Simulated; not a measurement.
# EuSr7S8, PBE +U: a self-consistent calculation at fixed positions

Program: an electronic-structure code (development build), plane waves with its own PAW datasets. The cell is a crystal's, with a point defect. It was generated, and needn't be a real material.

## Input

Lengths are in Å, energies in eV and positions fractional. Keys for the starting density, mixing and convergence are left out.

```yaml
crystal:
  lattice:
    - [0.0, 6.04364694, 6.04364694]
    - [6.04364694, 0.0, 6.04364694]
    - [6.04364694, 6.04364694, 0.0]
  atoms:
    - { symbol: Eu, position: [0.0, 0.0, 0.0], spin: 6.0 }
    - { symbol: Sr, position: [0.0, 0.0, 0.5] }
    - { symbol: Sr, position: [0.0, 0.5, 0.0] }
    - { symbol: Sr, position: [0.0, 0.5, 0.5] }
    - { symbol: Sr, position: [0.5, 0.0, 0.0] }
    - { symbol: Sr, position: [0.5, 0.0, 0.5] }
    - { symbol: Sr, position: [0.5, 0.5, 0.0] }
    - { symbol: Sr, position: [0.5, 0.5, 0.5] }
    - { symbol: S, position: [0.25, 0.25, 0.25] }
    - { symbol: S, position: [0.256874495, 0.256874495, 0.743125505] }
    - { symbol: S, position: [0.256874495, 0.743125505, 0.256874495] }
    - { symbol: S, position: [0.256874495, 0.743125505, 0.743125505] }
    - { symbol: S, position: [0.743125505, 0.256874495, 0.256874495] }
    - { symbol: S, position: [0.743125505, 0.256874495, 0.743125505] }
    - { symbol: S, position: [0.743125505, 0.743125505, 0.256874495] }
    - { symbol: S, position: [0.75, 0.75, 0.75] }
kpoints:
  mp_grid: { grid: [3, 3, 3], shift: [0.0, 0.0, 0.0] }
magnetization:
  spin_polarized: true
scf:
  occupations: { method: fermi_dirac }
hamiltonian:
  pseudopotentials: { kind: paw }
  xc: pbe
  hubbard:
    projectors: all-electron-ortho-atomic
    sites: [{ species: Eu, l: f, u_eff: 4.15 }]
basis:
  ecutwfc: 420
total_charge: 1
```

## Result

- Free energy: -40832.8898 eV per cell, -2552.0556 eV per atom (its zero depends on the PAW datasets)
- Energy extrapolated to zero smearing: -40832.7895 eV per cell
- Valence electrons: 134
- k-points at the start of the run: 14 (the crystal's symmetry wasn't imposed)
- Spin: collinear
- Total spin moment of the cell: about 6.5 μB

Electrons near each atom are the smooth valence density's integral over a sphere (radii in Å: Eu 1.40, Sr 1.40, S 1.32). The spheres may overlap, only waves up to 11 Å⁻¹ are summed, and the values aren't ionic charges. The spin moments are the program's own, from other spheres that don't overlap.

| Atom | Electrons | Spin moment, μB |
|---|---|---|
| Eu 1 | 14.59 | 6.60 |
| Sr 2 | 8.02 | 0.00 |
| Sr 3 | 8.02 | 0.00 |
| Sr 4 | 8.02 | 0.00 |
| Sr 5 | 8.02 | 0.00 |
| Sr 6 | 8.02 | 0.00 |
| Sr 7 | 8.02 | 0.00 |
| Sr 8 | 8.06 | -0.01 |
| S 9 | 5.32 | 0.00 |
| S 10 | 5.32 | -0.03 |
| S 11 | 5.32 | -0.03 |
| S 12 | 5.32 | -0.03 |
| S 13 | 5.32 | -0.03 |
| S 14 | 5.32 | -0.03 |
| S 15 | 5.32 | -0.03 |
| S 16 | 5.32 | 0.00 |

Eigenvalues of the Hubbard occupation matrices (spin up; spin down):

- Eu 1 4f: 0.64 1.00 1.00 1.00 1.00 1.00 1.00; 0.00 0.00 0.00 0.00 0.00 0.00 0.00

Long-wave Fourier components of the smooth valence density, as its integral over the cell times exp(-iG·r), in electrons:

| h k l | d, Å | Re | Im |
|---|---|---|---|
| 0 0 1 | 6.979 | 5.10 | 0.00 |
| 0 1 0 | 6.979 | 5.10 | 0.00 |
| 1 0 0 | 6.979 | 5.10 | 0.00 |
| 1 1 1 | 6.979 | 5.10 | 0.00 |
| 0 1 1 | 6.044 | 6.37 | 0.00 |
| 1 0 1 | 6.044 | 6.37 | 0.00 |
| 1 1 0 | 6.044 | 6.37 | 0.00 |
| 0 1 -1 | 4.274 | 5.93 | 0.00 |
| 1 0 -1 | 4.274 | 5.93 | 0.00 |
| 1 1 2 | 4.274 | 5.93 | 0.00 |
| 1 2 1 | 4.274 | 5.93 | 0.00 |
| 1 -1 0 | 4.274 | 5.93 | 0.00 |
| 2 1 1 | 4.274 | 5.93 | 0.00 |
| 0 1 2 | 3.644 | 5.82 | 0.00 |

This state isn't known to be the ground state.
